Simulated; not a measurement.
# Al6Zr2, r2SCAN: a self-consistent calculation at fixed positions

Program: an electronic-structure code (development build), plane waves with its own PAW datasets. The cell matches entry 2100751 of the Crystallography Open Database, at 1.015 times its volume per atom.

## Input

Lengths are in Å, energies in eV and positions fractional. Keys for the starting density, mixing and convergence are left out.

```yaml
crystal:
  lattice:
    - [-2.00973256, 2.00973256, 8.68507187]
    - [2.00973256, -2.00973256, 8.68507187]
    - [2.00973256, 2.00973256, -8.68507187]
  atoms:
    - { symbol: Al, position: [0.5, 0.0, 0.5] }
    - { symbol: Al, position: [0.0, 0.5, 0.5] }
    - { symbol: Al, position: [0.75, 0.25, 0.5] }
    - { symbol: Al, position: [0.25, 0.75, 0.5] }
    - { symbol: Al, position: [0.37498, 0.37498, 0.0] }
    - { symbol: Al, position: [0.62502, 0.62502, 0.0] }
    - { symbol: Zr, position: [0.11886, 0.11886, 0.0] }
    - { symbol: Zr, position: [0.88114, 0.88114, 0.0] }
kpoints:
  mp_grid: { grid: [5, 5, 6], shift: [0.0, 0.0, 0.0] }
magnetization:
  spin_polarized: false
scf:
  occupations: { method: fermi_dirac }
  lower_state_search: "off"
hamiltonian:
  pseudopotentials: { kind: paw }
  xc: r2scan
basis:
  ecutwfc: 500
```

## Result

- Free energy: -11636.7516 eV per cell, -1454.5940 eV per atom (its zero depends on the PAW datasets)
- Energy extrapolated to zero smearing: -11636.7179 eV per cell
- Valence electrons: 42
- k-points at the start of the run: 48
- Spin: not polarised

Electrons near each atom are the smooth valence density's integral over a sphere (radii in Å: Al 1.40, Zr 1.40). The spheres may overlap, only waves up to 11 Å⁻¹ are summed, and the values aren't ionic charges.

| Atom | Electrons |
|---|---|
| Al 1 | 2.23 |
| Al 2 | 2.23 |
| Al 3 | 2.09 |
| Al 4 | 2.09 |
| Al 5 | 2.19 |
| Al 6 | 2.19 |
| Zr 7 | 10.17 |
| Zr 8 | 10.17 |

Long-wave Fourier components of the smooth valence density, as its integral over the cell times exp(-iG·r), in electrons:

| h k l | d, Å | Re | Im |
|---|---|---|---|
| 1 1 -1 | 8.685 | 1.67 | 0.00 |
| 2 2 -2 | 4.343 | -13.7 | 0.00 |
| 0 1 0 | 3.916 | 9.73 | 0.00 |
| 0 1 -1 | 3.916 | 9.73 | 0.00 |
| 1 0 0 | 3.916 | 9.73 | 0.00 |
| 1 0 -1 | 3.916 | 9.73 | 0.00 |
| 1 2 -2 | 3.302 | -7.13 | 0.00 |
| 1 2 -1 | 3.302 | -7.13 | 0.00 |
| 2 1 -2 | 3.302 | -7.13 | 0.00 |
| 2 1 -1 | 3.302 | -7.13 | 0.00 |
| 3 3 -3 | 2.895 | -2.63 | 0.00 |
| 0 0 1 | 2.842 | 10.2 | 0.00 |
| 1 -1 0 | 2.842 | 10.2 | 0.00 |
| 0 2 -1 | 2.701 | 0.75 | 0.00 |

This state isn't known to be the ground state.
